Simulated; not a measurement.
# Rh4Tl2, PBE: a self-consistent calculation at fixed positions

Program: an electronic-structure code (development build), plane waves with its own PAW datasets. The cell is a known structure type with other elements put in, at an estimated volume. It was generated, and needn't be a real material.

## Input

Lengths are in Å, energies in eV and positions fractional. Keys for the starting density, mixing and convergence are left out.

```yaml
crystal:
  lattice:
    - [2.334598, 4.043642, 0.0]
    - [-2.334598, 4.043642, 0.0]
    - [0.0, 0.0, 5.859176]
  atoms:
    - { symbol: Rh, position: [0.0, 0.0, 0.0] }
    - { symbol: Rh, position: [0.0, 0.0, 0.5] }
    - { symbol: Rh, position: [0.3333, 0.3334, 0.75] }
    - { symbol: Rh, position: [0.6666, 0.6667, 0.25] }
    - { symbol: Tl, position: [0.3333, 0.3334, 0.25] }
    - { symbol: Tl, position: [0.6666, 0.6667, 0.75] }
kpoints:
  mp_grid: { grid: [5, 5, 3], shift: [0.0, 0.0, 0.5] }
magnetization:
  spin_polarized: false
scf:
  occupations: { method: gaussian, width: 0.0283 }
  lower_state_search: "off"
hamiltonian:
  pseudopotentials: { kind: paw }
  xc: pbe
basis:
  ecutwfc: 420
```

## Result

- Free energy: -48497.9728 eV per cell, -8082.9955 eV per atom (its zero depends on the PAW datasets)
- Energy extrapolated to zero smearing: -48497.9692 eV per cell
- Valence electrons: 94
- k-points at the start of the run: 18
- Spin: not polarised

Electrons near each atom are the smooth valence density's integral over a sphere (radii in Å: Rh 1.40, Tl 1.40). The spheres may overlap, only waves up to 11 Å⁻¹ are summed, and the values aren't ionic charges.

| Atom | Electrons |
|---|---|
| Rh 1 | 15.94 |
| Rh 2 | 15.94 |
| Rh 3 | 16.11 |
| Rh 4 | 16.11 |
| Tl 5 | 11.43 |
| Tl 6 | 11.43 |

Long-wave Fourier components of the smooth valence density, as its integral over the cell times exp(-iG·r), in electrons:

| h k l | d, Å | Re | Im |
|---|---|---|---|
| 0 1 0 | 4.044 | 4.08 | 0.01 |
| 1 0 0 | 4.044 | 4.08 | -0.01 |
| 1 1 0 | 4.044 | 4.09 | 0.00 |
| 0 1 1 | 3.328 | 6.85 | 0.00 |
| 0 1 -1 | 3.328 | -6.85 | 0.00 |
| 1 0 1 | 3.328 | 6.85 | 0.00 |
| 1 0 -1 | 3.328 | -6.85 | 0.00 |
| 1 1 1 | 3.328 | -6.85 | 0.00 |
| 1 1 -1 | 3.328 | 6.85 | 0.00 |
| 0 0 2 | 2.930 | -13.5 | 0.00 |
| 0 1 2 | 2.372 | 30.4 | 0.00 |
| 0 1 -2 | 2.372 | 30.4 | 0.00 |
| 1 0 2 | 2.372 | 30.4 | 0.00 |
| 1 0 -2 | 2.372 | 30.4 | 0.00 |

This state isn't known to be the ground state.
